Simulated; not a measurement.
# Au5Zr, a composed functional: a self-consistent calculation at fixed positions

Program: an electronic-structure code (development build), plane waves with its own PAW datasets. The cell is a known structure type with other elements put in, at an estimated volume. It was generated, and needn't be a real material.

## Input

Lengths are in Å, energies in eV and positions fractional. Keys for the starting density, mixing and convergence are left out.

```yaml
crystal:
  lattice:
    - [2.653821, 4.596549, 0.0]
    - [-2.653821, 4.596549, 0.0]
    - [0.0, 0.0, 4.236786]
  atoms:
    - { symbol: Au, position: [0.3333, 0.3334, 0.0] }
    - { symbol: Au, position: [0.6666, 0.6667, 0.0] }
    - { symbol: Zr, position: [0.0, 0.0, 0.0] }
    - { symbol: Au, position: [0.5, 0.5, 0.5] }
    - { symbol: Au, position: [0.5, 0.0, 0.5] }
    - { symbol: Au, position: [0.0, 0.5, 0.5] }
kpoints:
  mp_grid: { grid: [4, 4, 4], shift: [0.0, 0.0, 0.5] }
magnetization:
  spin_polarized: false
scf:
  occupations: { method: fermi_dirac }
  lower_state_search: "off"
hamiltonian:
  pseudopotentials: { kind: paw }
  xc: { exchange: { rpw86: 0.16, b88: 0.84 }, correlation: lyp }
basis:
  ecutwfc: 420
```

## Result

- Free energy: -70108.0466 eV per cell, -11684.6744 eV per atom (its zero depends on the PAW datasets)
- Energy extrapolated to zero smearing: -70107.9549 eV per cell
- Valence electrons: 107
- k-points at the start of the run: 14
- Spin: not polarised

Electrons near each atom are the smooth valence density's integral over a sphere (radii in Å: Au 1.40, Zr 1.40). The spheres may overlap, only waves up to 11 Å⁻¹ are summed, and the values aren't ionic charges.

| Atom | Electrons |
|---|---|
| Au 1 | 18.29 |
| Au 2 | 18.29 |
| Zr 3 | 9.80 |
| Au 4 | 18.32 |
| Au 5 | 18.31 |
| Au 6 | 18.31 |

Long-wave Fourier components of the smooth valence density, as its integral over the cell times exp(-iG·r), in electrons:

| h k l | d, Å | Re | Im |
|---|---|---|---|
| 0 1 0 | 4.597 | -22.1 | 0.00 |
| 1 0 0 | 4.597 | -22.1 | 0.00 |
| 1 1 0 | 4.596 | -22.1 | 0.00 |
| 0 0 1 | 4.237 | -6.69 | 0.00 |
| 0 1 1 | 3.115 | 6.09 | 0.00 |
| 0 1 -1 | 3.115 | 6.09 | 0.00 |
| 1 0 1 | 3.115 | 6.09 | 0.00 |
| 1 0 -1 | 3.115 | 6.09 | 0.00 |
| 1 1 1 | 3.115 | 6.09 | 0.00 |
| 1 1 -1 | 3.115 | 6.09 | 0.00 |
| 1 -1 0 | 2.654 | 15.3 | 0.01 |
| 1 2 0 | 2.654 | 15.3 | -0.01 |
| 2 1 0 | 2.654 | 15.3 | 0.01 |
| 0 2 0 | 2.298 | 21.5 | 0.01 |

This state isn't known to be the ground state.
